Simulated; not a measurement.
# NaWSe2, PBE: a self-consistent calculation at fixed positions

Program: an electronic-structure code (development build), plane waves with its own PAW datasets. The cell is a known structure type with other elements put in, at an estimated volume. It was generated, and needn't be a real material.

## Input

Lengths are in Å, energies in eV and positions fractional. Keys for the starting density, mixing and convergence are left out.

```yaml
crystal:
  lattice:
    - [1.902175, 3.294658, 0.0]
    - [-1.902175, 3.294658, 0.0]
    - [0.0, -2.196439, 6.929916]
  atoms:
    - { symbol: Na, position: [0.5, 0.5, 0.5] }
    - { symbol: W, position: [0.0, 0.0, 0.0] }
    - { symbol: Se, position: [0.2656, 0.2656, 0.7968] }
    - { symbol: Se, position: [0.7344, 0.7344, 0.2032] }
kpoints:
  mp_grid: { grid: [6, 6, 3], shift: [0.0, 0.0, 0.0] }
magnetization:
  spin_polarized: false
scf:
  occupations: { method: fermi_dirac, width: 0.1467 }
  lower_state_search: "off"
hamiltonian:
  pseudopotentials: { kind: paw }
  xc: pbe
basis:
  ecutwfc: 420
```

## Result

- Free energy: -22810.5925 eV per cell, -5702.6481 eV per atom (its zero depends on the PAW datasets)
- Energy extrapolated to zero smearing: -22810.4636 eV per cell
- Valence electrons: 55
- k-points at the start of the run: 34
- Spin: not polarised

Electrons near each atom are the smooth valence density's integral over a sphere (radii in Å: Na 1.40, W 1.40, Se 1.40). The spheres may overlap, only waves up to 11 Å⁻¹ are summed, and the values aren't ionic charges.

| Atom | Electrons |
|---|---|
| Na 1 | 8.25 |
| W 2 | 12.33 |
| Se 3 | 15.24 |
| Se 4 | 15.24 |

Long-wave Fourier components of the smooth valence density, as its integral over the cell times exp(-iG·r), in electrons:

| h k l | d, Å | Re | Im |
|---|---|---|---|
| 0 0 1 | 6.930 | 12.5 | 0.00 |
| 0 0 2 | 3.465 | -4.41 | 0.00 |
| 0 1 0 | 3.254 | -1.07 | 0.00 |
| 1 0 0 | 3.254 | -1.07 | 0.00 |
| 1 1 -1 | 3.254 | -1.07 | 0.00 |
| 0 1 -1 | 3.141 | -7.57 | 0.00 |
| 1 0 -1 | 3.141 | -7.57 | 0.00 |
| 1 1 0 | 3.141 | -7.57 | 0.00 |
| 0 1 1 | 2.783 | 32.2 | 0.00 |
| 1 0 1 | 2.783 | 32.2 | 0.00 |
| 1 1 -2 | 2.783 | 32.2 | 0.00 |
| 0 1 -2 | 2.582 | -9.36 | 0.00 |
| 1 0 -2 | 2.582 | -9.36 | 0.00 |
| 1 1 1 | 2.582 | -9.36 | 0.00 |

This state isn't known to be the ground state.
